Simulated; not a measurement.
# Co4N4O12, PBE +U: a self-consistent calculation at fixed positions

Program: an electronic-structure code (development build), plane waves with its own PAW datasets. The cell is a known structure type with other elements put in, at an estimated volume. It was generated, and needn't be a real material.

## Input

Lengths are in Å, energies in eV and positions fractional. Keys for the starting density, mixing and convergence are left out.

```yaml
crystal:
  lattice:
    - [0.0, 7.89293332, 0.0]
    - [4.55699508, 0.0, 0.0]
    - [0.0, -2.63097844, 4.55330098]
  atoms:
    - { symbol: Co, position: [0.0, 0.0, 0.0] }
    - { symbol: Co, position: [0.5, 0.5, 0.0] }
    - { symbol: Co, position: [0.0, 0.5, 0.5] }
    - { symbol: Co, position: [0.5, 0.0, 0.5] }
    - { symbol: "N", position: [0.25, 0.0, 0.75] }
    - { symbol: "N", position: [0.75, 0.5, 0.75] }
    - { symbol: "N", position: [0.25, 0.5, 0.25] }
    - { symbol: "N", position: [0.75, 0.0, 0.25] }
    - { symbol: O, position: [0.25, 0.2788, 0.75] }
    - { symbol: O, position: [0.75, 0.7788, 0.75] }
    - { symbol: O, position: [0.3894, 0.8606, 0.75] }
    - { symbol: O, position: [0.8894, 0.3606, 0.75] }
    - { symbol: O, position: [0.1106, 0.8606, 0.75] }
    - { symbol: O, position: [0.6106, 0.3606, 0.75] }
    - { symbol: O, position: [0.25, 0.2212, 0.25] }
    - { symbol: O, position: [0.75, 0.7212, 0.25] }
    - { symbol: O, position: [0.1106, 0.6394, 0.25] }
    - { symbol: O, position: [0.6106, 0.1394, 0.25] }
    - { symbol: O, position: [0.3894, 0.6394, 0.25] }
    - { symbol: O, position: [0.8894, 0.1394, 0.25] }
kpoints:
  mp_grid: { grid: [3, 4, 4], shift: [0.5, 0.5, 0.5] }
magnetization:
  spin_polarized: true
scf:
  occupations: { method: fermi_dirac }
hamiltonian:
  pseudopotentials: { kind: paw }
  xc: pbe
  hubbard:
    projectors: all-electron-ortho-atomic
    sites: [{ species: Co, l: d, u_eff: 1.71 }]
basis:
  ecutwfc: 420
```

## Result

- Free energy: -28819.7429 eV per cell, -1440.9871 eV per atom (its zero depends on the PAW datasets)
- Energy extrapolated to zero smearing: -28819.6957 eV per cell
- Valence electrons: 160
- k-points at the start of the run: 12
- Spin: collinear
- Total spin moment of the cell: about 8.0 μB

Electrons near each atom are the smooth valence density's integral over a sphere (radii in Å: Co 1.39, N 1.02, O 0.95). The spheres may overlap, only waves up to 11 Å⁻¹ are summed, and the values aren't ionic charges. The spin moments are the program's own, from other spheres that don't overlap.

| Atom | Electrons | Spin moment, μB |
|---|---|---|
| Co 1 | 17.04 | 1.91 |
| Co 2 | 17.04 | 1.91 |
| Co 3 | 17.04 | 1.91 |
| Co 4 | 17.04 | 1.91 |
| N 5 | 6.65 | -0.06 |
| N 6 | 6.65 | -0.06 |
| N 7 | 6.65 | -0.06 |
| N 8 | 6.65 | -0.06 |
| O 9 | 6.04 | 0.03 |
| O 10 | 6.04 | 0.03 |
| O 11 | 6.04 | 0.03 |
| O 12 | 6.04 | 0.03 |
| O 13 | 6.04 | 0.03 |
| O 14 | 6.04 | 0.03 |
| O 15 | 6.04 | 0.03 |
| O 16 | 6.04 | 0.03 |
| O 17 | 6.04 | 0.03 |
| O 18 | 6.04 | 0.03 |
| O 19 | 6.04 | 0.03 |
| O 20 | 6.04 | 0.03 |

Long-wave Fourier components of the smooth valence density, as its integral over the cell times exp(-iG·r), in electrons:

| h k l | d, Å | Re | Im |
|---|---|---|---|
| 1 1 -1 | 3.417 | 28.2 | 0.00 |
| 1 -1 -1 | 3.417 | 28.2 | 0.00 |
| 2 0 0 | 3.417 | 28.2 | 0.00 |
| 1 1 1 | 2.582 | 66.6 | 0.00 |
| 1 -1 1 | 2.582 | 66.6 | 0.00 |
| 2 0 -2 | 2.582 | 66.6 | 0.00 |
| 0 2 0 | 2.279 | 33.5 | 0.00 |
| 3 1 -1 | 2.279 | 33.5 | 0.00 |
| 3 -1 -1 | 2.279 | 33.5 | 0.00 |
| 0 0 2 | 2.277 | -7.71 | 0.00 |
| 0 2 1 | 2.038 | -28.6 | 0.00 |
| 0 2 -1 | 2.038 | 28.6 | 0.00 |
| 3 1 -2 | 2.038 | -28.6 | 0.00 |
| 3 -1 -2 | 2.038 | 28.6 | 0.00 |

This state isn't known to be the ground state.
